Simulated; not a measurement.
# Li2Br3Rb, BLYP: a self-consistent calculation at fixed positions

Program: an electronic-structure code (development build), plane waves with its own PAW datasets. The system is an isolated atom, molecule or cluster in a periodic box.

## Input

Lengths are in Å, energies in eV and positions fractional. Keys for the starting density, mixing and convergence are left out.

```yaml
crystal:
  lattice:
    - [17.078356, 0.0, 0.0]
    - [0.0, 17.078356, 0.0]
    - [0.0, 0.0, 17.078356]
  atoms:
    - { symbol: Li, position: [0.5, 0.5, 0.5] }
    - { symbol: Br, position: [0.409444933, 0.5, 0.388628503] }
    - { symbol: Br, position: [0.409444933, 0.5, 0.611371497] }
    - { symbol: Li, position: [0.318889866, 0.5, 0.722742994] }
    - { symbol: Br, position: [0.582106781, 0.37300099, 0.5] }
    - { symbol: Rb, position: [0.297593145, 0.62699901, 0.5] }
kpoints:
  mp_grid: { grid: [1, 1, 1], shift: [0.0, 0.0, 0.0] }
magnetization:
  spin_polarized: false
scf:
  occupations: { method: fermi_dirac }
  lower_state_search: "off"
hamiltonian:
  pseudopotentials: { kind: paw }
  xc: blyp
basis:
  ecutwfc: 420
```

## Result

- Free energy: -12080.0653 eV per cell, -2013.3442 eV per atom (its zero depends on the PAW datasets)
- Energy extrapolated to zero smearing: -12080.0109 eV per cell
- Valence electrons: 36
- k-points at the start of the run: 1
- Spin: not polarised

Electrons near each atom are the smooth valence density's integral over a sphere (radii in Å: Li 1.40, Br 1.40, Rb 1.40). The spheres may overlap, only waves up to 11 Å⁻¹ are summed, and the values aren't ionic charges.

| Atom | Electrons |
|---|---|
| Li 1 | 2.65 |
| Br 2 | 6.04 |
| Br 3 | 6.07 |
| Li 4 | 2.32 |
| Br 5 | 5.99 |
| Rb 6 | 7.41 |

Long-wave Fourier components of the smooth valence density, as its integral over the cell times exp(-iG·r), in electrons:

| h k l | d, Å | Re | Im |
|---|---|---|---|
| 0 0 1 | 17.078 | -29.6 | 2.33 |
| 0 1 0 | 17.078 | -30.4 | 0.58 |
| 1 0 0 | 17.078 | -24.7 | -14.2 |
| 0 1 1 | 12.076 | 24.3 | -2.87 |
| 0 1 -1 | 12.076 | 24.3 | 1.73 |
| 1 0 1 | 12.076 | 22.4 | 9.36 |
| 1 0 -1 | 12.076 | 18.2 | 11.3 |
| 1 1 0 | 12.076 | 29.4 | 15.4 |
| 1 -1 0 | 12.076 | 13.4 | 9.95 |
| 1 1 1 | 9.860 | -27.1 | -10.6 |
| 1 1 -1 | 9.860 | -23.0 | -12.5 |
| 1 -1 1 | 9.860 | -11.6 | -5.34 |
| 1 -1 -1 | 9.860 | -7.49 | -7.18 |
| 0 0 2 | 8.539 | 16.7 | -0.82 |

This state isn't known to be the ground state.
